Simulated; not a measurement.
# Co2P2, PBE +U: a self-consistent calculation at fixed positions

Program: an electronic-structure code (development build), plane waves with its own PAW datasets. The cell is a known structure type with other elements put in, at an estimated volume. It was generated, and needn't be a real material.

## Input

Lengths are in Å, energies in eV and positions fractional. Keys for the starting density, mixing and convergence are left out.

```yaml
crystal:
  lattice:
    - [4.95138376, 2.47569188, 2.47569188]
    - [2.47569188, 4.95138376, 2.47569188]
    - [2.47569188, 2.47569188, 4.95138376]
  atoms:
    - { symbol: Co, position: [0.0, 0.0, 0.0], spin: 4.0 }
    - { symbol: Co, position: [0.5, 0.5, 0.5], spin: -4.0 }
    - { symbol: P, position: [0.25, 0.25, 0.25] }
    - { symbol: P, position: [0.75, 0.75, 0.75] }
kpoints:
  mp_grid: { grid: [6, 6, 6], shift: [0.5, 0.5, 0.5] }
magnetization:
  spin_polarized: true
scf:
  occupations: { method: gaussian, width: 0.0345 }
hamiltonian:
  pseudopotentials: { kind: paw }
  xc: pbe
  hubbard:
    projectors: all-electron-ortho-atomic
    sites: [{ species: Co, l: d, u_eff: 2.25 }]
basis:
  ecutwfc: 420
```

## Result

- Free energy: -11760.1358 eV per cell, -2940.0339 eV per atom (its zero depends on the PAW datasets)
- Energy extrapolated to zero smearing: -11760.1350 eV per cell
- Valence electrons: 44
- k-points at the start of the run: 108 (the crystal's symmetry wasn't imposed)
- Spin: collinear
- Total spin moment of the cell: about -3.8 μB

Electrons near each atom are the smooth valence density's integral over a sphere (radii in Å: Co 1.39, P 1.39). The spheres may overlap, only waves up to 11 Å⁻¹ are summed, and the values aren't ionic charges. The spin moments are the program's own, from other spheres that don't overlap.

| Atom | Electrons | Spin moment, μB |
|---|---|---|
| Co 1 | 16.53 | -1.89 |
| Co 2 | 16.53 | -1.89 |
| P 3 | 4.48 | 0.04 |
| P 4 | 4.48 | 0.04 |

Long-wave Fourier components of the smooth valence density, as its integral over the cell times exp(-iG·r), in electrons:

| h k l | d, Å | Re | Im |
|---|---|---|---|
| 0 1 1 | 2.859 | 21.3 | 0.00 |
| 1 0 1 | 2.859 | 21.4 | 0.00 |
| 1 1 0 | 2.859 | 21.3 | 0.00 |
| 2 2 2 | 2.859 | 21.3 | 0.00 |
| 1 1 2 | 2.476 | 24.4 | 0.00 |
| 1 2 1 | 2.476 | 24.4 | 0.00 |
| 2 1 1 | 2.476 | 24.4 | 0.00 |
| 0 1 -1 | 1.751 | 17.1 | 0.00 |
| 1 0 -1 | 1.751 | 16.8 | 0.00 |
| 1 -1 0 | 1.751 | 17.1 | 0.00 |
| 2 3 3 | 1.751 | 16.8 | 0.00 |
| 3 3 2 | 1.751 | 16.8 | 0.00 |
| 3 2 3 | 1.751 | 17.1 | 0.00 |
| 0 0 2 | 1.493 | 14.6 | 0.00 |

This state isn't known to be the ground state.
